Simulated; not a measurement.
# SrPb3, r2SCAN: a self-consistent calculation at fixed positions

Program: an electronic-structure code (development build), plane waves with its own PAW datasets. The cell is strained, with displaced atoms. It was generated, and needn't be a real material.

## Input

Lengths are in Å, energies in eV and positions fractional. Keys for the starting density, mixing and convergence are left out.

```yaml
crystal:
  lattice:
    - [5.040811, -0.012063, 0.018578]
    - [-0.012063, 5.023678, -0.071074]
    - [0.018799, -0.071918, 4.954284]
  atoms:
    - { symbol: Sr, position: [0.060391, 0.974421, 0.920515] }
    - { symbol: Pb, position: [0.532757, 0.48013, 0.04192] }
    - { symbol: Pb, position: [0.941837, 0.529278, 0.487735] }
    - { symbol: Pb, position: [0.521169, 0.034223, 0.492528] }
kpoints:
  mp_grid: { grid: [4, 4, 4], shift: [0.5, 0.5, 0.5] }
magnetization:
  spin_polarized: false
scf:
  occupations: { method: fermi_dirac, width: 0.132 }
  lower_state_search: "off"
hamiltonian:
  pseudopotentials: { kind: paw }
  xc: r2scan
basis:
  ecutwfc: 500
```

## Result

- Free energy: -39319.1582 eV per cell, -9829.7896 eV per atom (its zero depends on the PAW datasets)
- Energy extrapolated to zero smearing: -39319.1199 eV per cell
- Valence electrons: 52
- k-points at the start of the run: 32
- Spin: not polarised

Electrons near each atom are the smooth valence density's integral over a sphere (radii in Å: Sr 1.40, Pb 1.40). The spheres may overlap, only waves up to 11 Å⁻¹ are summed, and the values aren't ionic charges.

| Atom | Electrons |
|---|---|
| Sr 1 | 8.06 |
| Pb 2 | 12.06 |
| Pb 3 | 12.08 |
| Pb 4 | 12.06 |

Long-wave Fourier components of the smooth valence density, as the integral over the cell of the density times exp(-iG·r), in electrons:

| h k l | d, Å | Re | Im |
|---|---|---|---|
| 1 0 0 | 5.041 | -4.68 | 4.92 |
| 0 1 0 | 5.022 | -3.85 | -0.54 |
| 0 0 1 | 4.953 | -4.96 | -0.76 |
| 0 1 -1 | 3.578 | -3.01 | -5.18 |
| 1 -1 0 | 3.566 | -3.28 | -11.0 |
| 1 1 0 | 3.550 | -2.86 | -0.46 |
| 1 0 1 | 3.546 | -1.66 | 0.13 |
| 1 0 -1 | 3.520 | -5.06 | -8.71 |
| 0 1 1 | 3.477 | -4.30 | 5.00 |
| 1 -1 1 | 2.930 | 23.6 | 0.95 |
| 1 1 -1 | 2.906 | 24.3 | -3.62 |
| 1 1 1 | 2.865 | 24.5 | -1.51 |
| 1 -1 -1 | 2.860 | 22.7 | -0.73 |
| 2 0 0 | 2.520 | 18.6 | -2.37 |

This state isn't known to be the ground state.
